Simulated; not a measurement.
# Fe4As3S5, a composed functional: a self-consistent calculation at fixed positions

Program: an electronic-structure code (development build), plane waves with its own PAW datasets. The cell is a crystal's, with a point defect. It was generated, and needn't be a real material.

## Input

Lengths are in Å, energies in eV and positions fractional. Keys for the starting density, mixing and convergence are left out.

```yaml
crystal:
  lattice:
    - [5.706048, 0.023663, -0.048199]
    - [0.02336, 5.631504, -0.001507]
    - [-2.216517, -0.010429, 5.320435]
  atoms:
    - { symbol: Fe, position: [0.2776, 0.002064, 0.295699] }
    - { symbol: Fe, position: [0.727305, 0.00355, 0.711612] }
    - { symbol: Fe, position: [0.280624, 0.505165, 0.784307] }
    - { symbol: Fe, position: [0.716969, 0.500859, 0.212843] }
    - { symbol: As, position: [0.157778, 0.367376, 0.363559] }
    - { symbol: As, position: [0.846051, 0.629596, 0.637907] }
    - { symbol: As, position: [0.162201, 0.126585, 0.864949] }
    - { symbol: S, position: [0.847435, 0.870863, 0.138295] }
    - { symbol: S, position: [0.34345, 0.622525, 0.175236] }
    - { symbol: S, position: [0.660865, 0.373647, 0.825114] }
    - { symbol: S, position: [0.34923, 0.863032, 0.686506] }
    - { symbol: S, position: [0.661754, 0.131279, 0.330579] }
kpoints:
  mp_grid: { grid: [4, 3, 4], shift: [0.0, 0.0, 0.0] }
magnetization:
  spin_polarized: false
scf:
  occupations: { method: fermi_dirac, width: 0.0321 }
  lower_state_search: "off"
hamiltonian:
  pseudopotentials: { kind: paw }
  xc: { exchange: r2scan, correlation: pbesol }
basis:
  ecutwfc: 500
```

## Result

- Free energy: -37117.1090 eV per cell, -3093.0924 eV per atom (its zero depends on the PAW datasets)
- Energy extrapolated to zero smearing: -37117.0965 eV per cell
- Valence electrons: 139
- k-points at the start of the run: 26
- Spin: not polarised

Electrons near each atom are the smooth valence density's integral over a sphere (radii in Å: Fe 1.40, As 1.40, S 1.32). The spheres may overlap, only waves up to 11 Å⁻¹ are summed, and the values aren't ionic charges.

| Atom | Electrons |
|---|---|
| Fe 1 | 16.36 |
| Fe 2 | 16.42 |
| Fe 3 | 16.56 |
| Fe 4 | 16.44 |
| As 5 | 14.40 |
| As 6 | 14.37 |
| As 7 | 14.36 |
| S 8 | 5.42 |
| S 9 | 5.67 |
| S 10 | 5.67 |
| S 11 | 5.70 |
| S 12 | 5.58 |

Long-wave Fourier components of the smooth valence density, as its integral over the cell times exp(-iG·r), in electrons:

| h k l | d, Å | Re | Im |
|---|---|---|---|
| 0 1 0 | 5.631 | -5.84 | -6.08 |
| 0 0 1 | 5.301 | -6.31 | 6.81 |
| 1 0 0 | 5.249 | 3.72 | -7.27 |
| 1 0 -1 | 4.785 | 1.76 | -7.81 |
| 0 1 -1 | 3.861 | 5.48 | -7.45 |
| 0 1 1 | 3.859 | -4.97 | 0.98 |
| 1 1 0 | 3.854 | -16.0 | -7.63 |
| 1 -1 0 | 3.825 | 12.2 | -1.61 |
| 1 1 -1 | 3.659 | 44.6 | -4.57 |
| 1 -1 -1 | 3.633 | 33.3 | -5.40 |
| 1 0 1 | 3.161 | -7.69 | -0.39 |
| 1 0 -2 | 2.860 | -32.7 | -2.84 |
| 2 0 -1 | 2.835 | 9.55 | -1.90 |
| 0 2 0 | 2.816 | 41.9 | -8.98 |

This state isn't known to be the ground state.
